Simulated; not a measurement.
# F6CoSn, a composed functional: a self-consistent calculation at fixed positions

Program: an electronic-structure code (development build), plane waves with its own PAW datasets. The cell matches entry 1537435 of the Crystallography Open Database, at 1.039 times its volume per atom.

## Input

Lengths are in Å, energies in eV and positions fractional. Keys for the starting density, mixing and convergence are left out.

```yaml
crystal:
  lattice:
    - [2.63867407, 1.52344311, 4.70346312]
    - [-2.63867407, 1.52344311, 4.70346312]
    - [0.0, -3.04687609, 4.70346312]
  atoms:
    - { symbol: F, position: [0.421, 0.809, 0.019] }
    - { symbol: F, position: [0.019, 0.421, 0.809] }
    - { symbol: F, position: [0.809, 0.019, 0.421] }
    - { symbol: F, position: [0.579, 0.191, 0.981] }
    - { symbol: F, position: [0.981, 0.579, 0.191] }
    - { symbol: F, position: [0.191, 0.981, 0.579] }
    - { symbol: Co, position: [0.5, 0.5, 0.5] }
    - { symbol: Sn, position: [0.0, 0.0, 0.0] }
kpoints:
  mp_grid: { grid: [4, 4, 4], shift: [0.5, 0.5, 0.5] }
magnetization:
  spin_polarized: false
scf:
  occupations: { method: fermi_dirac, width: 0.0578 }
  lower_state_search: "off"
hamiltonian:
  pseudopotentials: { kind: paw }
  xc: { exchange: { rpbe: 0.12, b88: 0.88 }, correlation: pbe }
basis:
  ecutwfc: 420
```

## Result

- Free energy: -16032.4728 eV per cell, -2004.0591 eV per atom (its zero depends on the PAW datasets)
- Energy extrapolated to zero smearing: -16032.4053 eV per cell
- Valence electrons: 73
- k-points at the start of the run: 12
- Spin: not polarised

Electrons near each atom are the smooth valence density's integral over a sphere (radii in Å: F 0.96, Co 1.39, Sn 1.40). The spheres may overlap, only waves up to 11 Å⁻¹ are summed, and the values aren't ionic charges.

| Atom | Electrons |
|---|---|
| F 1 | 6.67 |
| F 2 | 6.67 |
| F 3 | 6.67 |
| F 4 | 6.67 |
| F 5 | 6.67 |
| F 6 | 6.67 |
| Co 7 | 15.50 |
| Sn 8 | 12.67 |

Long-wave Fourier components of the smooth valence density, as its integral over the cell times exp(-iG·r), in electrons:

| h k l | d, Å | Re | Im |
|---|---|---|---|
| 1 1 1 | 4.704 | -3.73 | 0.00 |
| 0 0 1 | 4.348 | 1.93 | 0.00 |
| 0 1 0 | 4.348 | 1.93 | 0.00 |
| 1 0 0 | 4.348 | 1.93 | 0.00 |
| 0 1 1 | 3.836 | 19.0 | 0.00 |
| 1 0 1 | 3.836 | 19.0 | 0.00 |
| 1 1 0 | 3.836 | 19.0 | 0.00 |
| 1 1 2 | 2.792 | 23.1 | 0.00 |
| 1 2 1 | 2.792 | 23.1 | 0.00 |
| 2 1 1 | 2.792 | 23.1 | 0.00 |
| 1 -1 0 | 2.639 | 5.40 | 0.00 |
| 0 1 -1 | 2.639 | 5.40 | 0.00 |
| 1 0 -1 | 2.639 | 5.40 | 0.00 |
| 1 2 2 | 2.401 | -9.01 | 0.00 |

This state isn't known to be the ground state.
